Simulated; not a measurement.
# Cd3N8Br8, PBE: a self-consistent calculation at fixed positions

Program: an electronic-structure code (development build), plane waves with its own PAW datasets. The cell is a crystal's, with a point defect. It was generated, and needn't be a real material.

## Input

Lengths are in Å, energies in eV and positions fractional. Keys for the starting density, mixing and convergence are left out.

```yaml
crystal:
  lattice:
    - [-8.164164, -4.238423, 4.20818]
    - [8.001296, -4.07205, 4.059868]
    - [0.004674, 4.158437, 4.137225]
  atoms:
    - { symbol: Cd, position: [0.506841, 0.482654, 0.994519] }
    - { symbol: Cd, position: [0.755006, 0.261576, 0.015624] }
    - { symbol: Cd, position: [0.236441, 0.73789, 0.994042] }
    - { symbol: "N", position: [0.374186, 0.368816, 0.259243] }
    - { symbol: "N", position: [0.883796, 0.88407, 0.243374] }
    - { symbol: "N", position: [0.611273, 0.115111, 0.243366] }
    - { symbol: "N", position: [0.130342, 0.637372, 0.263416] }
    - { symbol: "N", position: [0.113615, 0.111946, 0.757821] }
    - { symbol: "N", position: [0.610891, 0.610638, 0.730484] }
    - { symbol: "N", position: [0.867686, 0.396311, 0.732893] }
    - { symbol: "N", position: [0.358209, 0.864553, 0.744243] }
    - { symbol: Br, position: [0.748786, 0.480428, 0.250464] }
    - { symbol: Br, position: [0.234928, 0.987095, 0.214118] }
    - { symbol: Br, position: [0.999273, 0.264555, 0.251188] }
    - { symbol: Br, position: [0.5089, 0.757922, 0.231943] }
    - { symbol: Br, position: [0.519443, 0.258044, 0.784105] }
    - { symbol: Br, position: [0.020375, 0.757796, 0.782844] }
    - { symbol: Br, position: [0.74542, 0.005511, 0.754708] }
    - { symbol: Br, position: [0.263701, 0.528274, 0.784184] }
kpoints:
  mp_grid: { grid: [2, 2, 3], shift: [0.0, 0.5, 0.5] }
magnetization:
  spin_polarized: false
scf:
  occupations: { method: cold, width: 0.0562 }
  lower_state_search: "off"
hamiltonian:
  pseudopotentials: { kind: paw }
  xc: pbe
basis:
  ecutwfc: 420
```

## Result

- Free energy: -50050.5949 eV per cell, -2634.2418 eV per atom (its zero depends on the PAW datasets)
- Energy extrapolated to zero smearing: -50050.5909 eV per cell
- Valence electrons: 156
- k-points at the start of the run: 6
- Spin: not polarised

Electrons near each atom are the smooth valence density's integral over a sphere (radii in Å: Cd 1.40, N 1.02, Br 1.40). The spheres may overlap, only waves up to 11 Å⁻¹ are summed, and the values aren't ionic charges.

| Atom | Electrons |
|---|---|
| Cd 1 | 18.87 |
| Cd 2 | 18.79 |
| Cd 3 | 19.09 |
| N 4 | 4.18 |
| N 5 | 3.96 |
| N 6 | 4.15 |
| N 7 | 4.25 |
| N 8 | 3.97 |
| N 9 | 4.21 |
| N 10 | 4.14 |
| N 11 | 4.20 |
| Br 12 | 5.93 |
| Br 13 | 5.77 |
| Br 14 | 5.78 |
| Br 15 | 5.81 |
| Br 16 | 5.94 |
| Br 17 | 5.83 |
| Br 18 | 5.76 |
| Br 19 | 5.95 |

Long-wave Fourier components of the smooth valence density, as its integral over the cell times exp(-iG·r), in electrons:

| h k l | d, Å | Re | Im |
|---|---|---|---|
| 1 0 0 | 9.614 | -17.0 | 0.42 |
| 0 1 0 | 9.365 | -21.7 | -0.58 |
| 1 -1 0 | 8.080 | -21.8 | -5.25 |
| 0 0 1 | 5.866 | 56.7 | -0.76 |
| 1 1 0 | 5.860 | 58.3 | 2.02 |
| 1 0 -1 | 5.019 | -17.5 | -0.01 |
| 1 0 1 | 4.996 | -13.0 | -2.57 |
| 0 1 -1 | 4.978 | -13.7 | -0.11 |
| 0 1 1 | 4.964 | -21.2 | -2.60 |
| 2 -1 0 | 4.947 | -18.3 | 1.65 |
| 1 -2 0 | 4.844 | -10.7 | 5.77 |
| 2 0 0 | 4.807 | -15.6 | -6.53 |
| 1 -1 -1 | 4.750 | -17.0 | -5.75 |
| 1 -1 1 | 4.744 | -15.9 | -3.53 |

This state isn't known to be the ground state.
